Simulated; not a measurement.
# O4K2F2Se2, PBE: a self-consistent calculation at fixed positions

Program: an electronic-structure code (development build), plane waves with its own PAW datasets. The cell is a known structure type with other elements put in, then strained and with its atoms displaced. It was generated, and needn't be a real material. It carries a charge of -1 e.

## Input

Lengths are in Å, energies in eV and positions fractional. Keys for the starting density, mixing and convergence are left out.

```yaml
crystal:
  lattice:
    - [6.999911, 0.085343, 0.025136]
    - [0.069419, 5.601851, 0.089381]
    - [-1.410216, 0.052639, 4.485627]
  atoms:
    - { symbol: O, position: [0.69149, 0.032323, 0.33753], spin: 0.1 }
    - { symbol: O, position: [0.312079, 0.539405, 0.67122], spin: 0.1 }
    - { symbol: O, position: [0.312266, 0.962369, 0.672972], spin: 0.1 }
    - { symbol: O, position: [0.688973, 0.462959, 0.33487], spin: 0.1 }
    - { symbol: K, position: [0.287583, 0.250448, 0.14981], spin: 0.1 }
    - { symbol: K, position: [0.709044, 0.749232, 0.840682], spin: 0.1 }
    - { symbol: F, position: [0.88219, 0.252886, 0.785027], spin: 0.1 }
    - { symbol: F, position: [0.116273, 0.753652, 0.221269], spin: 0.1 }
    - { symbol: Se, position: [0.831611, 0.253028, 0.423287], spin: 0.1 }
    - { symbol: Se, position: [0.169347, 0.748924, 0.575926], spin: 0.1 }
kpoints:
  mp_grid: { grid: [3, 3, 4], shift: [0.0, 0.0, 0.5] }
magnetization:
  spin_polarized: true
scf:
  occupations: { method: fermi_dirac, width: 0.0373 }
hamiltonian:
  pseudopotentials: { kind: paw }
  xc: pbe
basis:
  ecutwfc: 420
total_charge: -1.0
```

## Result

- Free energy: -17887.6894 eV per cell, -1788.7689 eV per atom (its zero depends on the PAW datasets)
- Energy extrapolated to zero smearing: -17887.6883 eV per cell
- Valence electrons: 89
- k-points at the start of the run: 18
- Spin: collinear, with every site's spin moment under 0.01 μB

Electrons near each atom are the smooth valence density's integral over a sphere (radii in Å: O 0.95, K 1.40, F 0.96, Se 1.40). The spheres may overlap, only waves up to 11 Å⁻¹ are summed, and the values aren't ionic charges.

| Atom | Electrons |
|---|---|
| O 1 | 5.91 |
| O 2 | 6.07 |
| O 3 | 5.94 |
| O 4 | 6.07 |
| K 5 | 7.86 |
| K 6 | 7.86 |
| F 7 | 6.89 |
| F 8 | 6.92 |
| Se 9 | 18.75 |
| Se 10 | 19.00 |

Long-wave Fourier components of the smooth valence density, as the integral over the cell of the density times exp(-iG·r), in electrons:

| h k l | d, Å | Re | Im |
|---|---|---|---|
| 1 0 0 | 6.683 | 11.6 | 0.07 |
| 0 1 0 | 5.598 | -0.29 | 0.23 |
| 0 0 1 | 4.489 | -23.6 | 0.42 |
| 1 0 -1 | 4.376 | -16.2 | -0.06 |
| 1 1 0 | 4.363 | 22.3 | -0.58 |
| 1 -1 0 | 4.224 | -22.2 | 0.05 |
| 0 1 1 | 3.557 | -12.8 | -0.68 |
| 1 -1 -1 | 3.463 | 31.4 | 0.31 |
| 0 1 -1 | 3.450 | 12.9 | -0.43 |
| 1 1 -1 | 3.433 | -30.9 | 0.00 |
| 2 0 0 | 3.341 | -34.0 | 0.10 |
| 1 0 1 | 3.300 | 2.38 | -0.94 |
| 2 0 -1 | 3.169 | 20.8 | 0.60 |
| 2 1 0 | 2.912 | 30.5 | -0.25 |

This state isn't known to be the ground state.
